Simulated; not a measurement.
# B4O6, PBEsol: a self-consistent calculation at fixed positions

Program: an electronic-structure code (development build), plane waves with its own PAW datasets. The cell is a known structure type with other elements put in, then strained and with its atoms displaced. It was generated, and needn't be a real material.

## Input

Lengths are in Å, energies in eV and positions fractional. Keys for the starting density, mixing and convergence are left out.

```yaml
crystal:
  lattice:
    - [2.161196, 3.724158, -0.048045]
    - [-1.960138, 3.608077, 0.016896]
    - [-0.134264, -2.462701, 4.146747]
  atoms:
    - { symbol: B, position: [0.017264, 0.004979, 0.999481] }
    - { symbol: B, position: [0.521066, 0.497982, 0.512234] }
    - { symbol: B, position: [0.234622, 0.250337, 0.745274] }
    - { symbol: B, position: [0.738966, 0.766098, 0.269231] }
    - { symbol: O, position: [0.528189, 0.930707, 0.738057] }
    - { symbol: O, position: [0.262417, 0.52801, 0.753259] }
    - { symbol: O, position: [0.965322, 0.246989, 0.779761] }
    - { symbol: O, position: [0.447275, 0.093348, 0.272344] }
    - { symbol: O, position: [0.725108, 0.453416, 0.231718] }
    - { symbol: O, position: [0.054169, 0.751525, 0.256286] }
kpoints:
  mp_grid: { grid: [5, 5, 4], shift: [0.0, 0.0, 0.0] }
magnetization:
  spin_polarized: false
scf:
  occupations: { method: cold, width: 0.0306 }
  lower_state_search: "off"
hamiltonian:
  pseudopotentials: { kind: paw }
  xc: pbesol
basis:
  ecutwfc: 420
```

## Result

- Free energy: -3973.7158 eV per cell, -397.3716 eV per atom (its zero depends on the PAW datasets)
- Energy extrapolated to zero smearing: -3973.7158 eV per cell
- Valence electrons: 48
- k-points at the start of the run: 51
- Spin: not polarised

Electrons near each atom are the smooth valence density's integral over a sphere (radii in Å: B 1.15, O 0.95). The spheres may overlap, only waves up to 11 Å⁻¹ are summed, and the values aren't ionic charges.

| Atom | Electrons |
|---|---|
| B 1 | 2.83 |
| B 2 | 3.11 |
| B 3 | 7.49 |
| B 4 | 6.59 |
| O 5 | 6.05 |
| O 6 | 6.09 |
| O 7 | 6.09 |
| O 8 | 6.05 |
| O 9 | 6.04 |
| O 10 | 5.93 |

Long-wave Fourier components of the smooth valence density, as its integral over the cell times exp(-iG·r), in electrons:

| h k l | d, Å | Re | Im |
|---|---|---|---|
| 0 0 1 | 4.135 | 0.07 | 0.12 |
| 1 1 -1 | 3.519 | -1.17 | -0.16 |
| 1 0 0 | 3.494 | -1.15 | -1.34 |
| 0 1 0 | 3.394 | -0.72 | -1.20 |
| 1 0 -1 | 3.207 | -3.14 | 0.12 |
| 1 1 0 | 3.143 | -3.46 | -0.21 |
| 0 1 -1 | 3.022 | -4.24 | -1.12 |
| 1 1 -2 | 2.375 | 5.58 | 0.08 |
| 0 1 1 | 2.350 | 3.65 | -0.78 |
| 1 0 1 | 2.334 | 7.49 | 0.72 |
| 2 1 -1 | 2.152 | -6.46 | -0.33 |
| 1 0 -2 | 2.087 | -0.07 | -0.17 |
| 0 0 2 | 2.067 | -19.3 | 1.30 |
| 1 -1 0 | 2.058 | -5.02 | -0.47 |

This state isn't known to be the ground state.
